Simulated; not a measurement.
# Pb2S2Te6, LDA with spin-orbit coupling: a self-consistent calculation at fixed positions

Program: an electronic-structure code (development build), plane waves with its own PAW datasets. The cell is a known structure type with other elements put in, at an estimated volume. It was generated, and needn't be a real material.

## Input

Lengths are in Å, energies in eV and positions fractional. Keys for the starting density, mixing and convergence are left out.

```yaml
crystal:
  lattice:
    - [5.70433, 0.0, 0.0]
    - [0.0, 6.752762, 0.0]
    - [-2.268095, 0.0, 7.786544]
  atoms:
    - { symbol: Pb, position: [0.6458, 0.25, 0.2806] }
    - { symbol: Pb, position: [0.3542, 0.75, 0.7194] }
    - { symbol: S, position: [0.0857, 0.75, 0.1756] }
    - { symbol: S, position: [0.9143, 0.25, 0.8244] }
    - { symbol: Te, position: [0.7408, 0.75, 0.1409] }
    - { symbol: Te, position: [0.2592, 0.25, 0.8591] }
    - { symbol: Te, position: [0.1996, 0.527, 0.3269] }
    - { symbol: Te, position: [0.8004, 0.027, 0.6731] }
    - { symbol: Te, position: [0.8004, 0.473, 0.6731] }
    - { symbol: Te, position: [0.1996, 0.973, 0.3269] }
kpoints:
  mp_grid: { grid: [4, 3, 3], shift: [0.5, 0.0, 0.5] }
magnetization:
  noncollinear: true
  spin_orbit: true
scf:
  occupations: { method: cold, width: 0.1655 }
hamiltonian:
  pseudopotentials: { kind: paw_fr }
  xc: lda
basis:
  ecutwfc: 420
```

## Result

- Free energy: -65974.7554 eV per cell, -6597.4755 eV per atom (its zero depends on the PAW datasets)
- Energy extrapolated to zero smearing: -65974.7540 eV per cell
- Valence electrons: 136
- k-points at the start of the run: 12
- Spin: spinor wavefunctions, with every site's spin moment under 0.01 μB

Electrons near each atom are the smooth valence density's integral over a sphere (radii in Å: Pb 1.40, S 1.32, Te 1.40). The spheres may overlap, only waves up to 11 Å⁻¹ are summed, and the values aren't ionic charges.

| Atom | Electrons |
|---|---|
| Pb 1 | 11.89 |
| Pb 2 | 11.89 |
| S 3 | 7.33 |
| S 4 | 7.33 |
| Te 5 | 14.77 |
| Te 6 | 14.77 |
| Te 7 | 14.73 |
| Te 8 | 14.73 |
| Te 9 | 14.73 |
| Te 10 | 14.73 |

Long-wave Fourier components of the smooth valence density, as its integral over the cell times exp(-iG·r), in electrons:

| h k l | d, Å | Re | Im |
|---|---|---|---|
| 0 0 1 | 7.787 | -8.65 | 0.00 |
| 1 0 0 | 5.477 | 9.24 | 0.00 |
| 1 0 -1 | 5.219 | 8.20 | 0.00 |
| 0 1 1 | 5.102 | 14.3 | 0.00 |
| 0 1 -1 | 5.102 | -14.3 | 0.00 |
| 1 1 0 | 4.254 | 3.40 | 0.00 |
| 1 -1 0 | 4.254 | -3.40 | 0.00 |
| 1 1 -1 | 4.129 | -38.1 | 0.00 |
| 1 -1 -1 | 4.129 | 38.1 | 0.00 |
| 1 0 1 | 3.986 | -12.1 | 0.00 |
| 0 0 2 | 3.893 | -51.9 | 0.00 |
| 1 0 -2 | 3.699 | -48.7 | 0.00 |
| 1 1 1 | 3.432 | -1.74 | 0.00 |
| 1 -1 1 | 3.432 | 1.74 | 0.00 |

This state isn't known to be the ground state.
